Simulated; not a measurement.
# Te2Ge2Hf2La4Ag4, a composed functional: a self-consistent calculation at fixed positions

Program: an electronic-structure code (development build), plane waves with its own PAW datasets. The cell is a stack of two films. It was generated, and needn't be a real material.

## Input

Lengths are in Å, energies in eV and positions fractional. Keys for the starting density, mixing and convergence are left out.

```yaml
crystal:
  lattice:
    - [3.877312, -0.088024, -0.110672]
    - [0.088024, -3.76205, 0.087164]
    - [-0.703152, -0.553795, 24.715606]
  atoms:
    - { symbol: Te, position: [0.146873, 0.65959, 0.261186] }
    - { symbol: Te, position: [0.667752, 0.180464, 0.189946] }
    - { symbol: Ge, position: [0.613705, 0.661411, 0.049624] }
    - { symbol: Ge, position: [0.152049, 0.087419, 0.044963] }
    - { symbol: Hf, position: [0.156915, 0.6802, 0.137272] }
    - { symbol: Hf, position: [0.567511, 0.162514, 0.302371] }
    - { symbol: La, position: [0.391706, 0.789831, 0.471534] }
    - { symbol: La, position: [0.376501, 0.80509, 0.619158] }
    - { symbol: La, position: [0.382004, 0.749716, 0.777681] }
    - { symbol: La, position: [0.381611, 0.781655, 0.941826] }
    - { symbol: Ag, position: [0.912554, 0.316693, 0.388146] }
    - { symbol: Ag, position: [0.870631, 0.265585, 0.545595] }
    - { symbol: Ag, position: [0.852656, 0.263686, 0.704964] }
    - { symbol: Ag, position: [0.868003, 0.286166, 0.85128] }
kpoints:
  mp_grid: { grid: [5, 5, 1], shift: [0.5, 0.5, 0.0] }
magnetization:
  spin_polarized: false
scf:
  occupations: { method: fermi_dirac }
  lower_state_search: "off"
hamiltonian:
  pseudopotentials: { kind: paw }
  xc: { exchange: r2scan, correlation: pbesol }
basis:
  ecutwfc: 500
```

## Result

- Free energy: -109666.4034 eV per cell, -7833.3145 eV per atom (its zero depends on the PAW datasets)
- Energy extrapolated to zero smearing: -109666.2394 eV per cell
- Valence electrons: 232
- k-points at the start of the run: 13
- Spin: not polarised

Electrons near each atom are the smooth valence density's integral over a sphere (radii in Å: Te 1.40, Ge 1.40, Hf 1.40, La 1.40, Ag 1.40). The spheres may overlap, only waves up to 11 Å⁻¹ are summed, and the values aren't ionic charges.

| Atom | Electrons |
|---|---|
| Te 1 | 14.48 |
| Te 2 | 14.39 |
| Ge 3 | 13.19 |
| Ge 4 | 13.11 |
| Hf 5 | 23.87 |
| Hf 6 | 24.10 |
| La 7 | 8.17 |
| La 8 | 8.18 |
| La 9 | 8.19 |
| La 10 | 8.22 |
| Ag 11 | 18.14 |
| Ag 12 | 18.17 |
| Ag 13 | 18.11 |
| Ag 14 | 18.10 |

Long-wave Fourier components of the smooth valence density, as its integral over the cell times exp(-iG·r), in electrons:

| h k l | d, Å | Re | Im |
|---|---|---|---|
| 0 0 1 | 24.665 | 6.62 | -36.3 |
| 0 0 2 | 12.332 | -21.9 | -13.5 |
| 0 0 3 | 8.222 | -2.57 | -4.29 |
| 0 0 4 | 6.166 | -3.43 | -26.0 |
| 0 0 5 | 4.933 | -19.3 | 0.18 |
| 0 0 6 | 4.111 | 8.64 | -20.6 |
| 1 0 0 | 3.869 | 16.8 | 16.6 |
| 1 0 -1 | 3.857 | 11.4 | -33.6 |
| 1 0 1 | 3.789 | -20.5 | -9.83 |
| 0 1 0 | 3.756 | -3.40 | -31.5 |
| 1 0 -2 | 3.755 | 23.8 | -3.76 |
| 0 1 1 | 3.740 | 9.38 | 31.0 |
| 0 1 -1 | 3.687 | -10.5 | 34.1 |
| 0 1 2 | 3.642 | 31.3 | 17.9 |

This state isn't known to be the ground state.
